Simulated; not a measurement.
# Hg8I4O4, r2SCAN: a self-consistent calculation at fixed positions

Program: an electronic-structure code (development build), plane waves with its own PAW datasets. The cell is strained, with displaced atoms. It was generated, and needn't be a real material.

## Input

Lengths are in Å, energies in eV and positions fractional. Keys for the starting density, mixing and convergence are left out.

```yaml
crystal:
  lattice:
    - [-0.130528, 6.890525, -0.031897]
    - [8.823543, -3.609829, -0.061897]
    - [1.400003, 0.004777, -6.565656]
  atoms:
    - { symbol: Hg, position: [0.763766, 0.850058, 0.789087] }
    - { symbol: Hg, position: [0.898577, 0.150086, 0.719101] }
    - { symbol: Hg, position: [0.234329, 0.146228, 0.213012] }
    - { symbol: Hg, position: [0.085834, 0.854935, 0.279239] }
    - { symbol: Hg, position: [0.323345, 0.484312, 0.788466] }
    - { symbol: Hg, position: [0.83538, 0.51097, 0.706732] }
    - { symbol: Hg, position: [0.661985, 0.509529, 0.22704] }
    - { symbol: Hg, position: [0.160805, 0.48575, 0.282833] }
    - { symbol: I, position: [0.447454, 0.223038, 0.675737] }
    - { symbol: I, position: [0.20186, 0.760777, 0.8117] }
    - { symbol: I, position: [0.561116, 0.776085, 0.313471] }
    - { symbol: I, position: [0.78863, 0.230144, 0.175602] }
    - { symbol: O, position: [0.65992, 0.616321, 0.847915] }
    - { symbol: O, position: [0.054753, 0.389058, 0.654595] }
    - { symbol: O, position: [0.334913, 0.404031, 0.15439] }
    - { symbol: O, position: [0.943239, 0.601942, 0.353234] }
kpoints:
  mp_grid: { grid: [3, 2, 3], shift: [0.0, 0.5, 0.0] }
magnetization:
  spin_polarized: false
scf:
  occupations: { method: fermi_dirac }
  lower_state_search: "off"
hamiltonian:
  pseudopotentials: { kind: paw }
  xc: r2scan
basis:
  ecutwfc: 500
```

## Result

- Free energy: -143003.4349 eV per cell, -8937.7147 eV per atom (its zero depends on the PAW datasets)
- Energy extrapolated to zero smearing: -143003.4347 eV per cell
- Valence electrons: 252
- k-points at the start of the run: 9
- Spin: not polarised

Electrons near each atom are the smooth valence density's integral over a sphere (radii in Å: Hg 1.40, I 1.40, O 0.95). The spheres may overlap, only waves up to 11 Å⁻¹ are summed, and the values aren't ionic charges.

| Atom | Electrons |
|---|---|
| Hg 1 | 18.69 |
| Hg 2 | 18.66 |
| Hg 3 | 18.57 |
| Hg 4 | 18.59 |
| Hg 5 | 18.62 |
| Hg 6 | 18.52 |
| Hg 7 | 18.60 |
| Hg 8 | 18.68 |
| I 9 | 15.08 |
| I 10 | 15.10 |
| I 11 | 15.10 |
| I 12 | 15.10 |
| O 13 | 5.65 |
| O 14 | 5.68 |
| O 15 | 5.68 |
| O 16 | 5.63 |

Long-wave Fourier components of the smooth valence density, as the integral over the cell of the density times exp(-iG·r), in electrons:

| h k l | d, Å | Re | Im |
|---|---|---|---|
| 0 1 0 | 8.545 | -39.6 | -0.75 |
| 0 0 1 | 6.553 | -0.15 | -0.46 |
| 1 -1 0 | 6.475 | 18.3 | 1.29 |
| 1 0 0 | 6.303 | 18.8 | 1.92 |
| 0 1 1 | 5.850 | 1.76 | -0.04 |
| 1 -1 -1 | 4.784 | 27.7 | 7.57 |
| 1 0 1 | 4.759 | -27.3 | -0.66 |
| 0 1 -1 | 4.727 | 1.82 | 0.81 |
| 1 -2 0 | 4.476 | 1.16 | -4.61 |
| 1 -1 1 | 4.446 | -8.37 | 0.34 |
| 1 0 -1 | 4.353 | 13.4 | -2.46 |
| 1 1 0 | 4.308 | 2.29 | 2.49 |
| 0 2 0 | 4.272 | -0.64 | 0.11 |
| 1 -2 -1 | 4.016 | 6.95 | -2.12 |

This state isn't known to be the ground state.
